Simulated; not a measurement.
# Yb2Co4, PBE: a self-consistent calculation at fixed positions

Program: an electronic-structure code (development build), plane waves with its own PAW datasets. The cell is a known structure type with other elements put in, at an estimated volume. It was generated, and needn't be a real material.

## Input

Lengths are in Å, energies in eV and positions fractional. Keys for the starting density, mixing and convergence are left out.

```yaml
crystal:
  lattice:
    - [0.0, 3.603972, 3.603972]
    - [3.603972, 0.0, 3.603972]
    - [3.603972, 3.603972, 0.0]
  atoms:
    - { symbol: Yb, position: [0.0, 0.0, 0.0] }
    - { symbol: Yb, position: [0.25, 0.25, 0.25] }
    - { symbol: Co, position: [0.625, 0.625, 0.625] }
    - { symbol: Co, position: [0.125, 0.625, 0.625] }
    - { symbol: Co, position: [0.625, 0.625, 0.125] }
    - { symbol: Co, position: [0.625, 0.125, 0.625] }
kpoints:
  mp_grid: { grid: [4, 4, 4], shift: [0.0, 0.0, 0.0] }
magnetization:
  spin_polarized: false
scf:
  occupations: { method: fermi_dirac, width: 0.0231 }
  lower_state_search: "off"
hamiltonian:
  pseudopotentials: { kind: paw }
  xc: pbe
basis:
  ecutwfc: 420
```

## Result

- Free energy: -48094.4707 eV per cell, -8015.7451 eV per atom (its zero depends on the PAW datasets)
- Energy extrapolated to zero smearing: -48094.4482 eV per cell
- Valence electrons: 116
- k-points at the start of the run: 8
- Spin: not polarised

Electrons near each atom are the smooth valence density's integral over a sphere (radii in Å: Yb 1.40, Co 1.39). The spheres may overlap, only waves up to 11 Å⁻¹ are summed, and the values aren't ionic charges.

| Atom | Electrons |
|---|---|
| Yb 1 | 22.18 |
| Yb 2 | 22.18 |
| Co 3 | 16.69 |
| Co 4 | 16.69 |
| Co 5 | 16.69 |
| Co 6 | 16.69 |

Long-wave Fourier components of the smooth valence density, as its integral over the cell times exp(-iG·r), in electrons:

| h k l | d, Å | Re | Im |
|---|---|---|---|
| 1 1 1 | 4.162 | -1.13 | -1.13 |
| 0 1 0 | 4.162 | -1.13 | 1.13 |
| 1 0 0 | 4.162 | -1.13 | 1.13 |
| 0 0 1 | 4.162 | -1.13 | 1.13 |
| 0 1 -1 | 2.548 | 29.4 | 0.00 |
| 1 0 -1 | 2.548 | 29.4 | 0.00 |
| 1 1 2 | 2.548 | 29.4 | 0.00 |
| 1 2 1 | 2.548 | 29.4 | 0.00 |
| 1 -1 0 | 2.548 | 29.4 | 0.00 |
| 2 1 1 | 2.548 | 29.4 | 0.00 |
| 0 2 1 | 2.173 | 27.4 | 27.4 |
| 1 2 2 | 2.173 | 27.4 | -27.4 |
| 2 0 1 | 2.173 | 27.4 | 27.4 |
| 2 1 2 | 2.173 | 27.4 | -27.4 |

This state isn't known to be the ground state.
